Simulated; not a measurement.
# Sn2Rb4Re7, a composed functional: a self-consistent calculation at fixed positions

Program: an electronic-structure code (development build), plane waves with its own PAW datasets. The cell is a known structure type with other elements put in, then strained and with its atoms displaced. It was generated, and needn't be a real material.

## Input

Lengths are in Å, energies in eV and positions fractional. Keys for the starting density, mixing and convergence are left out.

```yaml
crystal:
  lattice:
    - [6.743506, -0.009854, 0.00199]
    - [-3.380286, 5.815344, 0.005299]
    - [-3.37176, 1.952095, 9.541184]
  atoms:
    - { symbol: Sn, position: [0.488182, 0.56238, 0.348013] }
    - { symbol: Sn, position: [0.524913, 0.439979, 0.638252] }
    - { symbol: Rb, position: [0.827189, 0.195751, 0.432667] }
    - { symbol: Rb, position: [0.188662, 0.834489, 0.564084] }
    - { symbol: Re, position: [0.981999, 0.972239, 0.991999] }
    - { symbol: Re, position: [0.751592, 0.191785, 0.765496] }
    - { symbol: Re, position: [0.779853, 0.758107, 0.763917] }
    - { symbol: Re, position: [0.173154, 0.216603, 0.78977] }
    - { symbol: Re, position: [0.194025, 0.764564, 0.220696] }
    - { symbol: Re, position: [0.832861, 0.800668, 0.235281] }
    - { symbol: Re, position: [0.20419, 0.23255, 0.225431] }
    - { symbol: Rb, position: [0.692073, 0.3211, 0.045824] }
    - { symbol: Rb, position: [0.337028, 0.700122, 0.941993] }
kpoints:
  mp_grid: { grid: [3, 3, 2], shift: [0.0, 0.5, 0.5] }
magnetization:
  spin_polarized: false
scf:
  occupations: { method: fermi_dirac, width: 0.0297 }
  lower_state_search: "off"
hamiltonian:
  pseudopotentials: { kind: paw }
  xc: { exchange: { rpbe: 0.3, pbe: 0.7 }, correlation: vwn5 }
basis:
  ecutwfc: 420
```

## Result

- Free energy: -102118.4825 eV per cell, -7855.2679 eV per atom (its zero depends on the PAW datasets)
- Energy extrapolated to zero smearing: -102118.4483 eV per cell
- Valence electrons: 169
- k-points at the start of the run: 9
- Spin: not polarised

Electrons near each atom are the smooth valence density's integral over a sphere (radii in Å: Sn 1.40, Rb 1.40, Re 1.40). The spheres may overlap, only waves up to 11 Å⁻¹ are summed, and the values aren't ionic charges.

| Atom | Electrons |
|---|---|
| Sn 1 | 12.74 |
| Sn 2 | 12.72 |
| Rb 3 | 7.50 |
| Rb 4 | 7.51 |
| Re 5 | 13.55 |
| Re 6 | 13.42 |
| Re 7 | 13.46 |
| Re 8 | 13.51 |
| Re 9 | 13.42 |
| Re 10 | 13.61 |
| Re 11 | 13.42 |
| Rb 12 | 7.53 |
| Rb 13 | 7.53 |

Long-wave Fourier components of the smooth valence density, as its integral over the cell times exp(-iG·r), in electrons:

| h k l | d, Å | Re | Im |
|---|---|---|---|
| 0 0 1 | 9.540 | 10.7 | 0.36 |
| 1 -1 -1 | 5.723 | 5.06 | 1.86 |
| 1 0 0 | 5.710 | 11.4 | 3.53 |
| 0 1 0 | 5.692 | 5.41 | 2.60 |
| 1 -1 0 | 5.406 | 40.4 | -1.05 |
| 1 0 -1 | 5.392 | 38.4 | 3.70 |
| 0 1 1 | 5.388 | 37.1 | 4.19 |
| 0 0 2 | 4.770 | -41.9 | 1.68 |
| 1 -1 -2 | 4.526 | -1.84 | -6.15 |
| 1 0 1 | 4.521 | -0.41 | -6.54 |
| 0 1 -1 | 4.506 | -2.79 | -1.39 |
| 1 -1 1 | 4.087 | 0.77 | -0.21 |
| 0 1 2 | 4.082 | 4.55 | 1.00 |
| 1 0 -2 | 4.080 | 0.36 | -1.35 |

This state isn't known to be the ground state.
